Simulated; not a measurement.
# Fe2Se2, PBE: a self-consistent calculation at fixed positions

Program: an electronic-structure code (development build), plane waves with its own PAW datasets. The cell is a known structure type with other elements put in, then strained and with its atoms displaced. It was generated, and needn't be a real material.

## Input

Lengths are in Å, energies in eV and positions fractional. Keys for the starting density, mixing and convergence are left out.

```yaml
crystal:
  lattice:
    - [1.884161, 3.52638, -0.014237]
    - [-1.874764, 3.520955, -0.060973]
    - [0.076274, -0.070866, 6.248365]
  atoms:
    - { symbol: Fe, position: [0.686121, 0.639444, 0.009713] }
    - { symbol: Fe, position: [0.398984, 0.349361, 0.495946] }
    - { symbol: Se, position: [0.674781, 0.663705, 0.37551] }
    - { symbol: Se, position: [0.321954, 0.356279, 0.864281] }
kpoints:
  mp_grid: { grid: [5, 5, 3], shift: [0.0, 0.0, 0.0] }
magnetization:
  spin_polarized: false
scf:
  occupations: { method: tetrahedron }
  lower_state_search: "off"
hamiltonian:
  pseudopotentials: { kind: paw }
  xc: pbe
basis:
  ecutwfc: 420
```

## Result

- Free energy: -19897.9361 eV per cell, -4974.4840 eV per atom (its zero depends on the PAW datasets)
- Valence electrons: 64
- k-points at the start of the run: 38
- Spin: not polarised

Electrons near each atom are the smooth valence density's integral over a sphere (radii in Å: Fe 1.40, Se 1.40). The spheres may overlap, only waves up to 11 Å⁻¹ are summed, and the values aren't ionic charges.

| Atom | Electrons |
|---|---|
| Fe 1 | 15.65 |
| Fe 2 | 15.74 |
| Se 3 | 15.26 |
| Se 4 | 15.16 |

Long-wave Fourier components of the smooth valence density, as the integral over the cell of the density times exp(-iG·r), in electrons:

| h k l | d, Å | Re | Im |
|---|---|---|---|
| 0 0 1 | 6.246 | -0.77 | -0.56 |
| 1 1 0 | 3.523 | -17.3 | 1.98 |
| 1 0 0 | 3.320 | -24.7 | 3.85 |
| 0 1 0 | 3.312 | -27.8 | 0.30 |
| 0 0 2 | 3.123 | 21.8 | 21.3 |
| 1 1 -1 | 3.098 | 10.2 | -9.53 |
| 1 1 1 | 3.040 | -18.5 | -7.84 |
| 0 1 -1 | 2.965 | -14.2 | 6.30 |
| 1 0 1 | 2.946 | 19.6 | 4.41 |
| 1 0 -1 | 2.918 | -9.30 | 3.57 |
| 0 1 1 | 2.888 | 11.9 | 5.27 |
| 1 1 -2 | 2.363 | -2.11 | 8.12 |
| 1 1 2 | 2.312 | -5.85 | -7.98 |
| 0 1 -2 | 2.309 | -11.6 | 10.1 |

This state isn't known to be the ground state. Spin polarisation was switched off, and a magnetic state may lie much lower.
